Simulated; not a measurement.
# Ge2Cd3, PBE: a self-consistent calculation at fixed positions

Program: an electronic-structure code (development build), plane waves with its own PAW datasets. The cell is a known structure type with other elements put in, then strained and with its atoms displaced. It was generated, and needn't be a real material.

## Input

Lengths are in Å, energies in eV and positions fractional. Keys for the starting density, mixing and convergence are left out.

```yaml
crystal:
  lattice:
    - [0.005867, 4.526245, -0.004247]
    - [4.542495, 0.005867, 0.008105]
    - [2.26427, 2.271249, -5.536235]
  atoms:
    - { symbol: Ge, position: [0.400183, 0.368423, 0.222003] }
    - { symbol: Ge, position: [0.576896, 0.597673, 0.800705] }
    - { symbol: Cd, position: [0.697971, 0.227243, 0.514853] }
    - { symbol: Cd, position: [0.295694, 0.782099, 0.478349] }
    - { symbol: Cd, position: [0.012489, 0.994771, 0.011532] }
kpoints:
  mp_grid: { grid: [4, 4, 3], shift: [0.5, 0.5, 0.5] }
magnetization:
  spin_polarized: false
scf:
  occupations: { method: fermi_dirac }
  lower_state_search: "off"
hamiltonian:
  pseudopotentials: { kind: paw }
  xc: pbe
basis:
  ecutwfc: 420
```

## Result

- Free energy: -33351.7992 eV per cell, -6670.3598 eV per atom (its zero depends on the PAW datasets)
- Energy extrapolated to zero smearing: -33351.7686 eV per cell
- Valence electrons: 88
- k-points at the start of the run: 24
- Spin: not polarised

Electrons near each atom are the smooth valence density's integral over a sphere (radii in Å: Ge 1.40, Cd 1.40). The spheres may overlap, only waves up to 11 Å⁻¹ are summed, and the values aren't ionic charges.

| Atom | Electrons |
|---|---|
| Ge 1 | 13.02 |
| Ge 2 | 12.92 |
| Cd 3 | 18.81 |
| Cd 4 | 18.84 |
| Cd 5 | 18.57 |

Long-wave Fourier components of the smooth valence density, as its integral over the cell times exp(-iG·r), in electrons:

| h k l | d, Å | Re | Im |
|---|---|---|---|
| 0 0 1 | 5.538 | -11.3 | -2.43 |
| 0 1 0 | 4.208 | 4.62 | -1.45 |
| 0 1 1 | 4.197 | -4.45 | -1.27 |
| 1 0 1 | 4.193 | 5.70 | -2.16 |
| 1 0 0 | 4.187 | -12.9 | -2.83 |
| 1 1 1 | 3.210 | 7.60 | 0.17 |
| 1 -1 0 | 3.202 | 5.92 | -3.62 |
| 0 1 -1 | 2.870 | 14.1 | 3.27 |
| 1 0 2 | 2.864 | 20.1 | -3.67 |
| 0 1 2 | 2.860 | 18.0 | -1.70 |
| 1 0 -1 | 2.858 | 29.3 | 0.71 |
| 1 1 0 | 2.779 | 40.5 | 0.15 |
| 1 -1 1 | 2.777 | 39.4 | -0.69 |
| 1 1 2 | 2.776 | 40.7 | -1.47 |

This state isn't known to be the ground state.
